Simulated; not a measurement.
# Na2S4Cr2, BLYP with spin-orbit coupling: a self-consistent calculation at fixed positions

Program: an electronic-structure code (development build), plane waves with its own PAW datasets. The cell matches entry 1538537 of the Crystallography Open Database, at 1.049 times its volume per atom.

## Input

Lengths are in Å, energies in eV and positions fractional. Keys for the starting density, mixing and convergence are left out.

```yaml
crystal:
  lattice:
    - [1.795472, 3.109855, 0.0]
    - [-3.590944, 4.146473, 6.601352]
    - [1.795472, 1.036618, 6.601352]
  atoms:
    - { symbol: Na, position: [0.25, 0.25, 0.25] }
    - { symbol: Na, position: [0.75, 0.75, 0.75] }
    - { symbol: S, position: [0.1055, 0.6315, 0.1575] }
    - { symbol: S, position: [0.6055, 0.1315, 0.6575] }
    - { symbol: S, position: [0.3945, 0.8685, 0.3425] }
    - { symbol: S, position: [0.8945, 0.3685, 0.8425] }
    - { symbol: Cr, position: [0.0, 0.0, 0.0], spin: 3, spin_axis: [0.25949, 0.14982, 0.95405] }
    - { symbol: Cr, position: [0.5, 0.5, 0.5], spin: -3, spin_axis: [0.25949, 0.14982, 0.95405] }
kpoints:
  mp_grid: { grid: [5, 3, 4], shift: [0.5, 0.0, 0.5] }
magnetization:
  noncollinear: true
  spin_orbit: true
scf:
  occupations: { method: fermi_dirac }
hamiltonian:
  pseudopotentials: { kind: paw_fr }
  xc: blyp
basis:
  ecutwfc: 420
```

## Result

- Free energy: -13382.8613 eV per cell, -1672.8577 eV per atom (its zero depends on the PAW datasets)
- Energy extrapolated to zero smearing: -13382.8606 eV per cell
- Valence electrons: 70
- k-points at the start of the run: 30
- Spin: spinor wavefunctions
- Total spin moment of the cell: about (0.0, 0.0, 0.0) μB

Electrons near each atom are the smooth valence density's integral over a sphere (radii in Å: Na 1.40, S 1.32, Cr 1.40). The spheres may overlap, only waves up to 11 Å⁻¹ are summed, and the values aren't ionic charges. The spin moments are the program's own, under a smooth weight round each atom that overlaps its neighbours', so an atom can show some of a neighbour's spin and they needn't add up to the total.

| Atom | Electrons | Spin moment (x, y, z), μB |
|---|---|---|
| Na 1 | 8.33 | 0.00, 0.00, 0.00 |
| Na 2 | 8.33 | 0.00, 0.00, 0.00 |
| S 3 | 5.40 | -0.01, 0.00, 0.00 |
| S 4 | 5.40 | 0.01, 0.00, 0.00 |
| S 5 | 5.40 | 0.01, 0.00, 0.00 |
| S 6 | 5.40 | -0.01, 0.00, 0.00 |
| Cr 7 | 13.14 | 0.11, 0.02, 2.59 |
| Cr 8 | 13.14 | -0.11, -0.02, -2.59 |

Long-wave Fourier components of the smooth valence density, as its integral over the cell times exp(-iG·r), in electrons:

| h k l | d, Å | Re | Im |
|---|---|---|---|
| 0 1 1 | 6.601 | 13.8 | 0.00 |
| 0 2 2 | 3.301 | 22.5 | 0.00 |
| 1 1 0 | 3.072 | 4.64 | 0.00 |
| 0 2 0 | 3.072 | 4.65 | 0.00 |
| 1 0 1 | 3.072 | 4.64 | 0.00 |
| 1 2 1 | 2.967 | 21.4 | 0.00 |
| 0 1 -1 | 2.967 | 21.4 | 0.00 |
| 1 -1 0 | 2.967 | 21.4 | 0.00 |
| 1 0 -1 | 2.633 | 37.4 | 0.00 |
| 0 3 1 | 2.633 | 37.4 | 0.00 |
| 1 1 2 | 2.633 | 37.4 | 0.00 |
| 1 3 2 | 2.446 | 1.25 | 0.00 |
| 0 0 2 | 2.446 | 1.28 | 0.00 |
| 1 -2 -1 | 2.446 | 1.26 | 0.00 |

This state isn't known to be the ground state.
